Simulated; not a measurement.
# B2Sn5Rh6, r2SCAN: a self-consistent calculation at fixed positions

Program: an electronic-structure code (development build), plane waves with its own PAW datasets. The cell is a slab in vacuum. It was generated, and needn't be a real material.

## Input

Lengths are in Å, energies in eV and positions fractional. Keys for the starting density, mixing and convergence are left out.

```yaml
crystal:
  lattice:
    - [8.959886, 0.0, 0.0]
    - [2.669655, -6.333246, 0.0]
    - [0.0, 0.0, 20.42526582]
  atoms:
    - { symbol: B, position: [0.403248, 0.798742, 0.56454168] }
    - { symbol: Sn, position: [0.858663, 0.368926, 0.58384875] }
    - { symbol: Sn, position: [0.163522, 0.321797, 0.46538263] }
    - { symbol: Sn, position: [0.949662, 0.818249, 0.54282518] }
    - { symbol: B, position: [0.165136, 0.919768, 0.46503382] }
    - { symbol: Sn, position: [0.582243, 0.195264, 0.50084787] }
    - { symbol: Sn, position: [0.742523, 0.630522, 0.43228434] }
    - { symbol: Rh, position: [0.283616, 0.608376, 0.51285647] }
    - { symbol: Rh, position: [0.665764, 0.786, 0.55921955] }
    - { symbol: Rh, position: [0.153045, 0.049821, 0.56363299] }
    - { symbol: Rh, position: [0.029643, 0.730884, 0.41615126] }
    - { symbol: Rh, position: [0.413069, 0.923813, 0.46599206] }
    - { symbol: Rh, position: [0.90785, 0.17413, 0.46317526] }
kpoints:
  mp_grid: { grid: [2, 3, 1], shift: [0.5, 0.0, 0.0] }
magnetization:
  spin_polarized: false
scf:
  occupations: { method: fermi_dirac }
  lower_state_search: "off"
hamiltonian:
  pseudopotentials: { kind: paw }
  xc: r2scan
efield:
  axis: 3
  dipole_correction: true
  amplitude: 0.269
basis:
  ecutwfc: 500
```

## Result

- Free energy: -68991.4413 eV per cell, -5307.0339 eV per atom (its zero depends on the PAW datasets)
- Energy extrapolated to zero smearing: -68991.3018 eV per cell
- Valence electrons: 178
- k-points at the start of the run: 3
- Spin: not polarised

Electrons near each atom are the smooth valence density's integral over a sphere (radii in Å: B 1.15, Sn 1.40, Rh 1.40). The spheres may overlap, only waves up to 11 Å⁻¹ are summed, and the values aren't ionic charges.

| Atom | Electrons |
|---|---|
| B 1 | 2.50 |
| Sn 2 | 12.12 |
| Sn 3 | 12.19 |
| Sn 4 | 12.21 |
| B 5 | 2.71 |
| Sn 6 | 12.04 |
| Sn 7 | 12.07 |
| Rh 8 | 16.17 |
| Rh 9 | 16.17 |
| Rh 10 | 16.25 |
| Rh 11 | 16.10 |
| Rh 12 | 16.20 |
| Rh 13 | 16.17 |

Long-wave Fourier components of the smooth valence density, as its integral over the cell times exp(-iG·r), in electrons:

| h k l | d, Å | Re | Im |
|---|---|---|---|
| 0 0 1 | 20.425 | -166 | 0.55 |
| 0 0 2 | 10.213 | 133 | -0.72 |
| 1 0 0 | 8.256 | 27.3 | 0.80 |
| 1 0 1 | 7.655 | -26.2 | -1.90 |
| 1 0 -1 | 7.655 | -20.4 | 3.71 |
| 0 0 3 | 6.808 | -88.5 | 0.25 |
| 1 0 2 | 6.421 | 17.4 | -0.70 |
| 1 0 -2 | 6.421 | 7.62 | -9.99 |
| 1 1 0 | 6.357 | -4.29 | -16.3 |
| 0 1 0 | 6.333 | 15.0 | 20.7 |
| 1 1 1 | 6.070 | 12.5 | 16.7 |
| 1 1 -1 | 6.070 | -5.85 | 11.5 |
| 0 1 1 | 6.049 | -11.2 | -14.2 |
| 0 1 -1 | 6.049 | -18.6 | -21.9 |

This state isn't known to be the ground state.
